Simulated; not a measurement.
# Re2O4, PBE +U with spin-orbit coupling: a self-consistent calculation at fixed positions

Program: an electronic-structure code (development build), plane waves with its own PAW datasets. The cell is a known structure type with other elements put in, at an estimated volume. It was generated, and needn't be a real material.

## Input

Lengths are in Å, energies in eV and positions fractional. Keys for the starting density, mixing and convergence are left out.

```yaml
crystal:
  lattice:
    - [4.66459563, 0.0, 0.0]
    - [0.0, 4.66459563, 0.0]
    - [0.0, 0.0, 3.06627976]
  atoms:
    - { symbol: Re, position: [0.0, 0.0, 0.0] }
    - { symbol: Re, position: [0.5, 0.5, 0.5] }
    - { symbol: O, position: [0.304, 0.304, 0.0] }
    - { symbol: O, position: [0.696, 0.696, 0.0] }
    - { symbol: O, position: [0.804, 0.196, 0.5] }
    - { symbol: O, position: [0.196, 0.804, 0.5] }
kpoints:
  mp_grid: { grid: [4, 4, 6], shift: [0.5, 0.5, 0.0] }
magnetization:
  noncollinear: true
  spin_orbit: true
scf:
  occupations: { method: fermi_dirac }
hamiltonian:
  pseudopotentials: { kind: paw_fr }
  xc: pbe
  hubbard:
    projectors: all-electron-ortho-atomic
    sites: [{ species: Re, l: d, u_eff: 2.88 }]
basis:
  ecutwfc: 420
```

## Result

- Free energy: -24050.9944 eV per cell, -4008.4991 eV per atom (its zero depends on the PAW datasets)
- Energy extrapolated to zero smearing: -24050.9304 eV per cell
- Valence electrons: 54
- k-points at the start of the run: 12
- Spin: spinor wavefunctions, with every site's spin moment under 0.01 μB

Electrons near each atom are the smooth valence density's integral over a sphere (radii in Å: Re 1.40, O 0.95). The spheres may overlap, only waves up to 11 Å⁻¹ are summed, and the values aren't ionic charges.

| Atom | Electrons |
|---|---|
| Re 1 | 14.16 |
| Re 2 | 14.16 |
| O 3 | 5.81 |
| O 4 | 5.81 |
| O 5 | 5.81 |
| O 6 | 5.81 |

Eigenvalues of the Hubbard occupation matrices (spin and orbital together):

- Re 1 5d: 0.26 0.26 0.34 0.34 0.35 0.35 0.70 0.70 0.90 0.90
- Re 2 5d: 0.26 0.26 0.34 0.34 0.35 0.35 0.70 0.70 0.90 0.90

Long-wave Fourier components of the smooth valence density, as its integral over the cell times exp(-iG·r), in electrons:

| h k l | d, Å | Re | Im |
|---|---|---|---|
| 1 1 0 | 3.298 | 19.8 | 0.00 |
| 1 -1 0 | 3.298 | 19.8 | 0.00 |
| 0 1 1 | 2.562 | 8.31 | 0.00 |
| 0 1 -1 | 2.562 | 8.31 | 0.00 |
| 1 0 1 | 2.562 | 8.31 | 0.00 |
| 1 0 -1 | 2.562 | 8.31 | 0.00 |
| 0 2 0 | 2.332 | 0.69 | 0.00 |
| 2 0 0 | 2.332 | 0.69 | 0.00 |
| 1 1 1 | 2.246 | -12.3 | 0.00 |
| 1 1 -1 | 2.246 | -12.3 | 0.00 |
| 1 -1 1 | 2.246 | 12.3 | 0.00 |
| 1 -1 -1 | 2.246 | 12.3 | 0.00 |
| 1 2 0 | 2.086 | 7.66 | 0.00 |
| 1 -2 0 | 2.086 | -7.66 | 0.00 |

A later search on this cell and these settings reached a lower state, so the state above isn't the ground state.
